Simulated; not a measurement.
# Li2B2C8N8, r2SCAN: a self-consistent calculation at fixed positions

Program: an electronic-structure code (development build), plane waves with its own PAW datasets. The cell is disordered. It was generated, and needn't be a real material.

## Input

Lengths are in Å, energies in eV and positions fractional. Keys for the starting density, mixing and convergence are left out.

```yaml
crystal:
  lattice:
    - [5.213157, 3.78328, 0.038907]
    - [-2.077367, 6.749785, 0.734847]
    - [-2.067806, 1.201999, 8.722335]
  atoms:
    - { symbol: Li, position: [0.897647, 0.855296, 0.807517] }
    - { symbol: Li, position: [0.497179, 0.335538, 0.199008] }
    - { symbol: B, position: [0.864086, 0.20108, 0.496159] }
    - { symbol: B, position: [0.082727, 0.7228, 0.163232] }
    - { symbol: C, position: [0.672105, 0.020263, 0.040944] }
    - { symbol: C, position: [0.156008, 0.38191, 0.418383] }
    - { symbol: C, position: [0.718853, 0.514533, 0.950465] }
    - { symbol: C, position: [0.277616, 0.000548, 0.258539] }
    - { symbol: C, position: [0.578758, 0.646631, 0.658895] }
    - { symbol: C, position: [0.350472, 0.810466, 0.972196] }
    - { symbol: C, position: [0.795925, 0.644629, 0.445585] }
    - { symbol: C, position: [0.414012, 0.594787, 0.410428] }
    - { symbol: "N", position: [0.108806, 0.353274, 0.698091] }
    - { symbol: "N", position: [0.176118, 0.688896, 0.602188] }
    - { symbol: "N", position: [0.932796, 0.941557, 0.339741] }
    - { symbol: "N", position: [0.451388, 0.376737, 0.832678] }
    - { symbol: "N", position: [0.319937, 0.018196, 0.65899] }
    - { symbol: "N", position: [0.60599, 0.98472, 0.494589] }
    - { symbol: "N", position: [0.129784, 0.349569, 0.973041] }
    - { symbol: "N", position: [0.717837, 0.643726, 0.17466] }
kpoints:
  mp_grid: { grid: [3, 3, 2], shift: [0.0, 0.5, 0.5] }
magnetization:
  spin_polarized: false
scf:
  occupations: { method: gaussian, width: 0.1093 }
  lower_state_search: "off"
hamiltonian:
  pseudopotentials: { kind: paw }
  xc: r2scan
total_charge: 1
basis:
  ecutwfc: 500
```

## Result

- Free energy: -5718.0754 eV per cell, -285.9038 eV per atom (its zero depends on the PAW datasets)
- Energy extrapolated to zero smearing: -5718.0289 eV per cell
- Valence electrons: 83
- k-points at the start of the run: 9
- Spin: not polarised

Electrons near each atom are the smooth valence density's integral over a sphere (radii in Å: Li 1.40, B 1.15, C 1.06, N 1.02). The spheres may overlap, only waves up to 11 Å⁻¹ are summed, and the values aren't ionic charges.

| Atom | Electrons |
|---|---|
| Li 1 | 2.12 |
| Li 2 | 2.17 |
| B 3 | 1.75 |
| B 4 | 1.79 |
| C 5 | 2.79 |
| C 6 | 2.81 |
| C 7 | 2.82 |
| C 8 | 2.75 |
| C 9 | 2.79 |
| C 10 | 2.79 |
| C 11 | 2.78 |
| C 12 | 2.83 |
| N 13 | 4.00 |
| N 14 | 4.02 |
| N 15 | 4.09 |
| N 16 | 4.03 |
| N 17 | 4.02 |
| N 18 | 4.08 |
| N 19 | 4.04 |
| N 20 | 4.11 |

Long-wave Fourier components of the smooth valence density, as its integral over the cell times exp(-iG·r), in electrons:

| h k l | d, Å | Re | Im |
|---|---|---|---|
| 0 0 1 | 8.443 | -6.70 | 0.77 |
| 0 1 0 | 6.307 | -4.16 | 6.75 |
| 0 1 1 | 6.180 | 0.67 | -8.84 |
| 1 0 0 | 5.954 | -2.82 | -4.03 |
| 1 0 -1 | 5.452 | -10.6 | 4.63 |
| 1 1 0 | 5.452 | -7.64 | -0.57 |
| 1 1 1 | 4.806 | 1.60 | -3.90 |
| 1 0 1 | 4.435 | 5.13 | 0.20 |
| 1 1 -1 | 4.383 | -1.36 | 0.57 |
| 0 1 -1 | 4.379 | -9.14 | 0.28 |
| 0 1 2 | 4.253 | 4.15 | -1.77 |
| 0 0 2 | 4.221 | 4.11 | -0.10 |
| 1 -1 -1 | 3.908 | 5.53 | -1.47 |
| 1 0 -2 | 3.860 | 1.37 | 3.00 |

This state isn't known to be the ground state.
